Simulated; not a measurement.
# S8Rb2Nd4Hg2, PBE: a self-consistent calculation at fixed positions

Program: an electronic-structure code (development build), plane waves with its own PAW datasets. The cell is a known structure type with other elements put in, then strained and with its atoms displaced. It was generated, and needn't be a real material.

## Input

Lengths are in Å, energies in eV and positions fractional. Keys for the starting density, mixing and convergence are left out.

```yaml
crystal:
  lattice:
    - [4.077086, 0.011775, -0.007922]
    - [2.018389, -6.972063, -0.013383]
    - [0.027138, -0.018857, -14.028207]
  atoms:
    - { symbol: S, position: [0.982922, 0.025408, 0.006782] }
    - { symbol: S, position: [0.994146, 0.011672, 0.496711] }
    - { symbol: Rb, position: [0.161244, 0.78307, 0.73766] }
    - { symbol: Rb, position: [0.938615, 0.207885, 0.236923] }
    - { symbol: Nd, position: [0.322896, 0.258622, 0.947197] }
    - { symbol: Nd, position: [0.628346, 0.727804, 0.428418] }
    - { symbol: Nd, position: [0.699182, 0.719363, 0.060494] }
    - { symbol: Nd, position: [0.345014, 0.263706, 0.541273] }
    - { symbol: S, position: [0.279481, 0.456708, 0.408221] }
    - { symbol: S, position: [0.739687, 0.53845, 0.898253] }
    - { symbol: S, position: [0.736035, 0.510409, 0.605485] }
    - { symbol: S, position: [0.302072, 0.483189, 0.113941] }
    - { symbol: S, position: [0.45348, 0.147894, 0.740838] }
    - { symbol: S, position: [0.634833, 0.870585, 0.240118] }
    - { symbol: Hg, position: [0.83389, 0.314608, 0.749254] }
    - { symbol: Hg, position: [0.158081, 0.649894, 0.254484] }
kpoints:
  mp_grid: { grid: [5, 3, 2], shift: [0.5, 0.0, 0.0] }
magnetization:
  spin_polarized: false
scf:
  occupations: { method: fermi_dirac }
  lower_state_search: "off"
hamiltonian:
  pseudopotentials: { kind: paw }
  xc: pbe
basis:
  ecutwfc: 420
```

## Result

- Free energy: -70715.7703 eV per cell, -4419.7356 eV per atom (its zero depends on the PAW datasets)
- Energy extrapolated to zero smearing: -70714.5229 eV per cell
- Valence electrons: 162
- k-points at the start of the run: 16
- Spin: not polarised

Electrons near each atom are the smooth valence density's integral over a sphere (radii in Å: S 1.32, Rb 1.40, Nd 1.40, Hg 1.40). The spheres may overlap, only waves up to 11 Å⁻¹ are summed, and the values aren't ionic charges.

| Atom | Electrons |
|---|---|
| S 1 | 5.38 |
| S 2 | 5.36 |
| Rb 3 | 7.48 |
| Rb 4 | 7.49 |
| Nd 5 | 11.59 |
| Nd 6 | 11.56 |
| Nd 7 | 11.64 |
| Nd 8 | 11.78 |
| S 9 | 5.64 |
| S 10 | 5.42 |
| S 11 | 5.45 |
| S 12 | 5.58 |
| S 13 | 5.59 |
| S 14 | 5.52 |
| Hg 15 | 18.91 |
| Hg 16 | 18.94 |

Long-wave Fourier components of the smooth valence density, as its integral over the cell times exp(-iG·r), in electrons:

| h k l | d, Å | Re | Im |
|---|---|---|---|
| 0 0 1 | 14.028 | -0.90 | -3.29 |
| 0 0 2 | 7.014 | -9.68 | -0.96 |
| 0 1 0 | 6.978 | -23.2 | -4.12 |
| 0 1 1 | 6.254 | 38.2 | 3.64 |
| 0 1 -1 | 6.241 | -37.3 | -2.67 |
| 0 1 2 | 4.954 | 7.28 | -3.44 |
| 0 1 -2 | 4.940 | 9.06 | -1.67 |
| 0 0 3 | 4.676 | 0.29 | -4.10 |
| 1 0 0 | 3.920 | 5.41 | -0.09 |
| 1 1 0 | 3.907 | -3.60 | 0.09 |
| 0 1 3 | 3.889 | 5.71 | 3.64 |
| 0 1 -3 | 3.880 | -5.73 | 6.40 |
| 1 0 1 | 3.778 | -9.79 | 1.21 |
| 1 0 -1 | 3.772 | 16.9 | 5.50 |

This state isn't known to be the ground state.
